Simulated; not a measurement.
# Cd, r2SCAN with spin-orbit coupling: a self-consistent calculation at fixed positions

Program: an electronic-structure code (development build), plane waves with its own PAW datasets. The cell is a known structure type with other elements put in, at an estimated volume. It was generated, and needn't be a real material.

## Input

Lengths are in Å, energies in eV and positions fractional. Keys for the starting density, mixing and convergence are left out.

```yaml
crystal:
  lattice:
    - [1.693176, 0.97756, 2.186449]
    - [-1.693176, 0.97756, 2.186449]
    - [0.0, -1.95511, 2.186449]
  atoms:
    - { symbol: Cd, position: [0.0, 0.0, 0.0] }
kpoints:
  mp_grid: { grid: [7, 7, 7], shift: [0.0, 0.0, 0.0] }
magnetization:
  noncollinear: true
  spin_orbit: true
scf:
  occupations: { method: fermi_dirac }
hamiltonian:
  pseudopotentials: { kind: paw_fr }
  xc: r2scan
basis:
  ecutwfc: 500
```

## Result

- Free energy: -8260.0292 eV per cell, -8260.0292 eV per atom (its zero depends on the PAW datasets)
- Energy extrapolated to zero smearing: -8260.0193 eV per cell
- Valence electrons: 20
- k-points at the start of the run: 44
- Spin: spinor wavefunctions, with every site's spin moment under 0.01 μB

Electrons near each atom are the smooth valence density's integral over a sphere (radii in Å: Cd 1.40). The spheres may overlap, only waves up to 11 Å⁻¹ are summed, and the values aren't ionic charges.

| Atom | Electrons |
|---|---|
| Cd 1 | 18.77 |

Long-wave Fourier components of the smooth valence density, as its integral over the cell times exp(-iG·r), in electrons:

| h k l | d, Å | Re | Im |
|---|---|---|---|
| 0 0 1 | 2.677 | 12.4 | 0.00 |
| 0 1 0 | 2.677 | 12.4 | 0.00 |
| 1 0 0 | 2.677 | 12.4 | 0.00 |
| 1 1 1 | 2.186 | 10.2 | 0.00 |
| 0 1 1 | 2.186 | 10.2 | 0.00 |
| 1 0 1 | 2.186 | 10.2 | 0.00 |
| 1 1 0 | 2.186 | 10.2 | 0.00 |
| 0 1 -1 | 1.693 | 7.31 | 0.00 |
| 1 0 -1 | 1.693 | 7.31 | 0.00 |
| 1 -1 0 | 1.693 | 7.31 | 0.00 |
| 1 1 2 | 1.431 | 5.33 | 0.00 |
| 1 2 1 | 1.431 | 5.33 | 0.00 |
| 2 1 1 | 1.431 | 5.33 | 0.00 |
| 1 1 -1 | 1.431 | 5.31 | 0.00 |

This state isn't known to be the ground state.
